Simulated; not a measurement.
# O12Nb2La2Ba4F, a composed functional: a self-consistent calculation at fixed positions

Program: an electronic-structure code (development build), plane waves with its own PAW datasets. The cell is a crystal's, with a point defect. It was generated, and needn't be a real material.

## Input

Lengths are in Å, energies in eV and positions fractional. Keys for the starting density, mixing and convergence are left out.

```yaml
crystal:
  lattice:
    - [-3.151392, 3.089557, 4.32655]
    - [3.13482, -3.110519, 4.367739]
    - [6.28647, 6.200336, 0.011509]
  atoms:
    - { symbol: O, position: [0.488245, 0.073492, 0.791441] }
    - { symbol: O, position: [0.9881, 0.568572, 0.290073] }
    - { symbol: O, position: [0.008946, 0.428675, 0.710097] }
    - { symbol: O, position: [0.511302, 0.929204, 0.211685] }
    - { symbol: Nb, position: [0.250217, 0.746102, 0.251924] }
    - { symbol: Nb, position: [0.753603, 0.249971, 0.746095] }
    - { symbol: La, position: [0.246364, 0.746538, 0.752478] }
    - { symbol: La, position: [0.748802, 0.253061, 0.255027] }
    - { symbol: Ba, position: [0.252219, 0.245815, 0.497091] }
    - { symbol: Ba, position: [0.759816, 0.746393, 0.997641] }
    - { symbol: Ba, position: [0.24355, 0.249803, 0.001997] }
    - { symbol: Ba, position: [0.749468, 0.749162, 0.503048] }
    - { symbol: O, position: [0.037456, 0.003919, 0.234025] }
    - { symbol: O, position: [0.539037, 0.503085, 0.731812] }
    - { symbol: O, position: [0.211677, 0.750302, 0.019069] }
    - { symbol: O, position: [0.712771, 0.24648, 0.518448] }
    - { symbol: O, position: [0.462675, 0.495196, 0.267385] }
    - { symbol: O, position: [0.959642, 5.3e-05, 0.766166] }
    - { symbol: O, position: [0.295902, 0.753341, 0.483536] }
    - { symbol: O, position: [0.79112, 0.24862, 0.980524] }
    - { symbol: F, position: [0.047193, 0.486818, 0.188829] }
kpoints:
  mp_grid: { grid: [3, 3, 2], shift: [0.0, 0.5, 0.0] }
magnetization:
  spin_polarized: false
scf:
  occupations: { method: fermi_dirac }
  lower_state_search: "off"
hamiltonian:
  pseudopotentials: { kind: paw }
  xc: { exchange: slater, correlation: lda }
basis:
  ecutwfc: 420
```

## Result

- Free energy: -51631.7703 eV per cell, -2458.6557 eV per atom (its zero depends on the PAW datasets)
- Energy extrapolated to zero smearing: -51631.6981 eV per cell
- Valence electrons: 167
- k-points at the start of the run: 10
- Spin: not polarised

Electrons near each atom are the smooth valence density's integral over a sphere (radii in Å: O 0.95, Nb 1.40, La 1.40, Ba 1.40, F 0.96). The spheres may overlap, only waves up to 11 Å⁻¹ are summed, and the values aren't ionic charges.

| Atom | Electrons |
|---|---|
| O 1 | 5.63 |
| O 2 | 6.84 |
| O 3 | 5.67 |
| O 4 | 5.63 |
| Nb 5 | 11.98 |
| Nb 6 | 11.88 |
| La 7 | 8.34 |
| La 8 | 8.41 |
| Ba 9 | 7.33 |
| Ba 10 | 7.33 |
| Ba 11 | 7.35 |
| Ba 12 | 7.32 |
| O 13 | 5.61 |
| O 14 | 5.62 |
| O 15 | 5.64 |
| O 16 | 5.65 |
| O 17 | 5.64 |
| O 18 | 5.64 |
| O 19 | 5.62 |
| O 20 | 5.61 |
| F 21 | 7.65 |

Long-wave Fourier components of the smooth valence density, as the integral over the cell of the density times exp(-iG·r), in electrons:

| h k l | d, Å | Re | Im |
|---|---|---|---|
| 0 0 1 | 8.829 | 1.87 | -6.00 |
| 0 1 0 | 6.210 | -6.56 | -1.00 |
| 1 0 0 | 6.179 | 6.77 | -1.65 |
| 0 1 1 | 5.100 | 20.0 | 5.90 |
| 1 0 -1 | 5.089 | 18.8 | 3.50 |
| 0 1 -1 | 5.059 | -10.8 | -5.51 |
| 1 0 1 | 5.037 | -7.84 | -6.06 |
| 0 0 2 | 4.414 | -31.4 | -3.81 |
| 1 -1 0 | 4.414 | -32.4 | 2.53 |
| 1 1 0 | 4.347 | 24.4 | 0.78 |
| 1 -1 -1 | 3.970 | -3.70 | -4.16 |
| 1 -1 1 | 3.927 | 0.22 | 5.34 |
| 1 1 -1 | 3.903 | -3.69 | -4.23 |
| 1 1 1 | 3.897 | -1.49 | 6.00 |

This state isn't known to be the ground state.
